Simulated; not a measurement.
# Pb2Se2O6, r2SCAN: a self-consistent calculation at fixed positions

Program: an electronic-structure code (development build), plane waves with its own PAW datasets. The cell is disordered. It was generated, and needn't be a real material.

## Input

Lengths are in Å, energies in eV and positions fractional. Keys for the starting density, mixing and convergence are left out.

```yaml
crystal:
  lattice:
    - [5.045459, 0.825451, 0.611936]
    - [-0.500956, 5.71501, -0.216667]
    - [-0.456529, 0.164286, 6.120193]
  atoms:
    - { symbol: Pb, position: [0.30256, 0.030294, 0.553534] }
    - { symbol: Pb, position: [0.497688, 0.669713, 0.898761] }
    - { symbol: Se, position: [0.535753, 0.215146, 0.134607] }
    - { symbol: Se, position: [0.104774, 0.607848, 0.289723] }
    - { symbol: O, position: [0.879807, 0.980769, 0.914674] }
    - { symbol: O, position: [0.962043, 0.709235, 0.680787] }
    - { symbol: O, position: [0.876014, 0.248555, 0.409105] }
    - { symbol: O, position: [0.488488, 0.453775, 0.504849] }
    - { symbol: O, position: [0.626477, 0.72386, 0.312059] }
    - { symbol: O, position: [0.097293, 0.34319, 0.861235] }
kpoints:
  mp_grid: { grid: [4, 3, 3], shift: [0.5, 0.5, 0.0] }
magnetization:
  spin_polarized: false
scf:
  occupations: { method: fermi_dirac }
  lower_state_search: "off"
hamiltonian:
  pseudopotentials: { kind: paw }
  xc: r2scan
basis:
  ecutwfc: 500
```

## Result

- Free energy: -38185.8626 eV per cell, -3818.5863 eV per atom (its zero depends on the PAW datasets)
- Energy extrapolated to zero smearing: -38185.7147 eV per cell
- Valence electrons: 96
- k-points at the start of the run: 18
- Spin: not polarised

Electrons near each atom are the smooth valence density's integral over a sphere (radii in Å: Pb 1.40, Se 1.40, O 0.95). The spheres may overlap, only waves up to 11 Å⁻¹ are summed, and the values aren't ionic charges.

| Atom | Electrons |
|---|---|
| Pb 1 | 11.74 |
| Pb 2 | 11.73 |
| Se 3 | 14.51 |
| Se 4 | 14.38 |
| O 5 | 5.24 |
| O 6 | 5.27 |
| O 7 | 5.27 |
| O 8 | 5.28 |
| O 9 | 5.30 |
| O 10 | 5.24 |

Long-wave Fourier components of the smooth valence density, as the integral over the cell of the density times exp(-iG·r), in electrons:

| h k l | d, Å | Re | Im |
|---|---|---|---|
| 0 0 1 | 6.132 | -2.06 | -9.51 |
| 0 1 0 | 5.727 | -7.37 | 2.50 |
| 1 0 0 | 5.130 | -8.33 | -6.38 |
| 0 1 -1 | 4.202 | 5.40 | -9.81 |
| 0 1 1 | 4.169 | -5.74 | 5.42 |
| 1 0 1 | 4.036 | -5.71 | 12.3 |
| 1 1 0 | 3.961 | -1.37 | 8.86 |
| 1 0 -1 | 3.841 | -10.1 | 4.53 |
| 1 -1 0 | 3.695 | -4.88 | -3.73 |
| 1 1 1 | 3.379 | 18.9 | 9.39 |
| 1 1 -1 | 3.278 | -13.7 | 7.83 |
| 1 -1 1 | 3.224 | -2.18 | 27.3 |
| 1 -1 -1 | 3.108 | 9.41 | -5.63 |
| 0 0 2 | 3.066 | -1.10 | 8.43 |

This state isn't known to be the ground state.
